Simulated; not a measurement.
# O12Ti4B4, a composed functional: a self-consistent calculation at fixed positions

Program: an electronic-structure code (development build), plane waves with its own PAW datasets. The cell is a slab in vacuum. It was generated, and needn't be a real material.

## Input

Lengths are in Å, energies in eV and positions fractional. Keys for the starting density, mixing and convergence are left out.

```yaml
crystal:
  lattice:
    - [4.676262, 0.0, 0.0]
    - [2.511784, -4.020745, 0.0]
    - [0.0, 0.0, 21.820632]
  atoms:
    - { symbol: O, position: [0.089947, 0.833415, 0.092732] }
    - { symbol: O, position: [0.692802, 0.536689, 0.335407] }
    - { symbol: O, position: [0.793973, 0.449691, 0.095989] }
    - { symbol: O, position: [0.364312, 0.130461, 0.336207] }
    - { symbol: O, position: [0.383017, 0.123636, 0.093521] }
    - { symbol: O, position: [0.980079, 0.834495, 0.339151] }
    - { symbol: O, position: [0.380965, 0.784633, 0.214077] }
    - { symbol: O, position: [0.96796, 0.486167, 0.461643] }
    - { symbol: O, position: [0.7116, 0.159199, 0.213508] }
    - { symbol: O, position: [0.290223, 0.860076, 0.454444] }
    - { symbol: O, position: [0.071491, 0.49037, 0.211656] }
    - { symbol: O, position: [0.662012, 0.172491, 0.45399] }
    - { symbol: Ti, position: [0.744329, 0.806385, 0.149874] }
    - { symbol: Ti, position: [0.306701, 0.508141, 0.398043] }
    - { symbol: Ti, position: [0.454239, 0.449007, 0.028004] }
    - { symbol: Ti, position: [0.016556, 0.157175, 0.272811] }
    - { symbol: B, position: [0.072916, 0.153556, 0.089897] }
    - { symbol: B, position: [0.671791, 0.836136, 0.333386] }
    - { symbol: B, position: [0.348744, 0.495625, 0.211144] }
    - { symbol: B, position: [0.976341, 0.216233, 0.459142] }
kpoints:
  mp_grid: { grid: [5, 5, 1], shift: [0.5, 0.0, 0.0] }
magnetization:
  spin_polarized: false
scf:
  occupations: { method: gaussian, width: 0.2036 }
  lower_state_search: "off"
hamiltonian:
  pseudopotentials: { kind: paw }
  xc: { exchange: slater, correlation: pbe }
basis:
  ecutwfc: 420
```

## Result

- Free energy: -16871.2234 eV per cell, -843.5612 eV per atom (its zero depends on the PAW datasets)
- Energy extrapolated to zero smearing: -16871.0353 eV per cell
- Valence electrons: 132
- k-points at the start of the run: 13
- Spin: not polarised

Electrons near each atom are the smooth valence density's integral over a sphere (radii in Å: O 0.95, Ti 1.40, B 1.15). The spheres may overlap, only waves up to 11 Å⁻¹ are summed, and the values aren't ionic charges.

| Atom | Electrons |
|---|---|
| O 1 | 5.70 |
| O 2 | 5.78 |
| O 3 | 5.88 |
| O 4 | 5.81 |
| O 5 | 5.81 |
| O 6 | 5.77 |
| O 7 | 5.72 |
| O 8 | 5.81 |
| O 9 | 5.70 |
| O 10 | 5.56 |
| O 11 | 5.89 |
| O 12 | 5.54 |
| Ti 13 | 11.40 |
| Ti 14 | 11.16 |
| Ti 15 | 10.52 |
| Ti 16 | 11.17 |
| B 17 | 5.18 |
| B 18 | 5.08 |
| B 19 | 4.61 |
| B 20 | 4.60 |

Long-wave Fourier components of the smooth valence density, as the integral over the cell of the density times exp(-iG·r), in electrons:

| h k l | d, Å | Re | Im |
|---|---|---|---|
| 0 0 1 | 21.821 | -1.39 | -85.6 |
| 0 0 2 | 10.910 | -2.72 | -0.19 |
| 0 0 3 | 7.274 | -3.34 | -28.8 |
| 0 0 4 | 5.455 | -4.32 | 2.18 |
| 0 0 5 | 4.364 | -3.40 | -15.8 |
| 1 1 0 | 4.117 | 5.59 | 3.06 |
| 1 1 1 | 4.046 | -0.61 | 1.33 |
| 1 1 -1 | 4.046 | 0.91 | 0.94 |
| 0 1 0 | 4.021 | -6.66 | -2.39 |
| 1 0 0 | 3.966 | 0.94 | -3.06 |
| 0 1 1 | 3.954 | -0.17 | 0.76 |
| 0 1 -1 | 3.954 | -1.09 | 2.88 |
| 1 0 1 | 3.902 | -5.95 | -0.34 |
| 1 0 -1 | 3.902 | -7.16 | 9.91 |

This state isn't known to be the ground state.
